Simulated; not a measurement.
# K2SiF6, a composed functional: a self-consistent calculation at fixed positions

Program: an electronic-structure code (development build), plane waves with its own PAW datasets. The cell is strained, with displaced atoms. It was generated, and needn't be a real material.

## Input

Lengths are in Å, energies in eV and positions fractional. Keys for the starting density, mixing and convergence are left out.

```yaml
crystal:
  lattice:
    - [0.03718, 4.05721, 4.351928]
    - [4.094422, 0.031953, 4.357154]
    - [4.12471, 4.092724, 0.001665]
  atoms:
    - { symbol: K, position: [0.234906, 0.255383, 0.264838] }
    - { symbol: K, position: [0.741454, 0.751509, 0.757125] }
    - { symbol: Si, position: [0.015939, 0.988821, 0.997915] }
    - { symbol: F, position: [0.78412, 0.2249, 0.207788] }
    - { symbol: F, position: [0.227314, 0.744669, 0.209247] }
    - { symbol: F, position: [0.242146, 0.800253, 0.80242] }
    - { symbol: F, position: [0.800139, 0.214062, 0.782452] }
    - { symbol: F, position: [0.213015, 0.197322, 0.772639] }
    - { symbol: F, position: [0.806901, 0.773474, 0.198805] }
kpoints:
  mp_grid: { grid: [4, 4, 4], shift: [0.5, 0.5, 0.0] }
magnetization:
  spin_polarized: false
scf:
  occupations: { method: fermi_dirac }
  lower_state_search: "off"
hamiltonian:
  pseudopotentials: { kind: paw }
  xc: { exchange: r2scan, correlation: pbesol }
basis:
  ecutwfc: 500
```

## Result

- Free energy: -8612.9590 eV per cell, -956.9954 eV per atom (its zero depends on the PAW datasets)
- Energy extrapolated to zero smearing: -8612.9590 eV per cell
- Valence electrons: 64
- k-points at the start of the run: 32
- Spin: not polarised

Electrons near each atom are the smooth valence density's integral over a sphere (radii in Å: K 1.40, Si 1.40, F 0.96). The spheres may overlap, only waves up to 11 Å⁻¹ are summed, and the values aren't ionic charges.

| Atom | Electrons |
|---|---|
| K 1 | 7.81 |
| K 2 | 7.81 |
| Si 3 | 6.95 |
| F 4 | 6.77 |
| F 5 | 6.82 |
| F 6 | 6.91 |
| F 7 | 6.81 |
| F 8 | 6.82 |
| F 9 | 6.78 |

Long-wave Fourier components of the smooth valence density, as its integral over the cell times exp(-iG·r), in electrons:

| h k l | d, Å | Re | Im |
|---|---|---|---|
| 1 1 1 | 4.834 | 15.6 | -0.23 |
| 0 0 1 | 4.832 | 11.4 | 0.28 |
| 0 1 0 | 4.782 | 9.09 | 0.32 |
| 1 0 0 | 4.774 | 10.6 | -0.78 |
| 1 1 0 | 4.354 | 2.86 | -2.55 |
| 0 1 1 | 4.091 | 2.92 | 6.67 |
| 1 0 1 | 4.059 | 2.53 | -0.59 |
| 1 2 1 | 2.984 | 3.50 | 2.20 |
| 1 0 -1 | 2.979 | 2.22 | 2.04 |
| 0 1 -1 | 2.970 | 1.55 | -1.11 |
| 2 1 1 | 2.967 | 2.77 | -2.78 |
| 1 1 2 | 2.905 | 4.07 | 2.45 |
| 1 -1 0 | 2.857 | 0.89 | 1.35 |
| 2 2 1 | 2.597 | 2.37 | -2.29 |

This state isn't known to be the ground state.
